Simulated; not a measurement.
# Sr2Fe2O4, PBE +U: a self-consistent calculation at fixed positions

Program: an electronic-structure code (development build), plane waves with its own PAW datasets. The cell is a slab in vacuum. It was generated, and needn't be a real material.

## Input

Lengths are in Å, energies in eV and positions fractional. Keys for the starting density, mixing and convergence are left out.

```yaml
crystal:
  lattice:
    - [5.292508, 0.0, 0.0]
    - [-0.011272, -3.993603, 0.0]
    - [0.0, 0.0, 21.11436]
  atoms:
    - { symbol: Sr, position: [0.657447, 0.491199, 0.4066378] }
    - { symbol: Sr, position: [0.998288, 0.51269, 0.53030037] }
    - { symbol: Fe, position: [0.092962, 0.970336, 0.40256963] }
    - { symbol: Fe, position: [0.533769, 0.037816, 0.53651579] }
    - { symbol: O, position: [0.807182, 0.974611, 0.46483422] }
    - { symbol: O, position: [0.306651, 0.99602, 0.59743038] }
    - { symbol: O, position: [0.147462, 0.533022, 0.41969318] }
    - { symbol: O, position: [0.575138, 0.53477, 0.52165619] }
kpoints:
  mp_grid: { grid: [4, 5, 1], shift: [0.0, 0.0, 0.0] }
magnetization:
  spin_polarized: true
scf:
  occupations: { method: fermi_dirac }
hamiltonian:
  pseudopotentials: { kind: paw }
  xc: pbe
  hubbard:
    projectors: all-electron-ortho-atomic
    sites: [{ species: Fe, l: d, u_eff: 4.53 }]
efield:
  axis: 3
  dipole_correction: true
basis:
  ecutwfc: 420
```

## Result

- Free energy: -18316.4074 eV per cell, -2289.5509 eV per atom (its zero depends on the PAW datasets)
- Energy extrapolated to zero smearing: -18316.3781 eV per cell
- Valence electrons: 76
- k-points at the start of the run: 11
- Spin: collinear
- Total spin moment of the cell: about 6.5 μB

Electrons near each atom are the smooth valence density's integral over a sphere (radii in Å: Sr 1.40, Fe 1.40, O 0.95). The spheres may overlap, only waves up to 11 Å⁻¹ are summed, and the values aren't ionic charges. The spin moments are the program's own, from other spheres that don't overlap.

| Atom | Electrons | Spin moment, μB |
|---|---|---|
| Sr 1 | 8.14 | -0.01 |
| Sr 2 | 8.16 | 0.00 |
| Fe 3 | 15.66 | 2.89 |
| Fe 4 | 15.91 | 2.71 |
| O 5 | 5.70 | 0.02 |
| O 6 | 5.53 | 0.00 |
| O 7 | 5.67 | 0.03 |
| O 8 | 5.67 | -0.04 |

Long-wave Fourier components of the smooth valence density, as its integral over the cell times exp(-iG·r), in electrons:

| h k l | d, Å | Re | Im |
|---|---|---|---|
| 0 0 1 | 21.114 | -68.0 | -8.94 |
| 0 0 2 | 10.557 | 47.3 | 13.1 |
| 0 0 3 | 7.038 | -21.7 | -10.1 |
| 1 0 0 | 5.293 | -0.25 | -0.67 |
| 0 0 4 | 5.279 | -0.43 | 1.11 |
| 1 0 1 | 5.134 | 1.53 | -11.2 |
| 1 0 -1 | 5.134 | 1.65 | 9.17 |
| 1 0 2 | 4.731 | -4.69 | 22.7 |
| 1 0 -2 | 4.731 | -5.28 | -12.0 |
| 1 0 3 | 4.230 | 8.21 | -30.2 |
| 1 0 -3 | 4.230 | 9.63 | 9.39 |
| 0 0 5 | 4.223 | 13.3 | 10.6 |
| 0 1 0 | 3.994 | 13.0 | 2.73 |
| 0 1 1 | 3.924 | -8.84 | -0.83 |

This state isn't known to be the ground state.
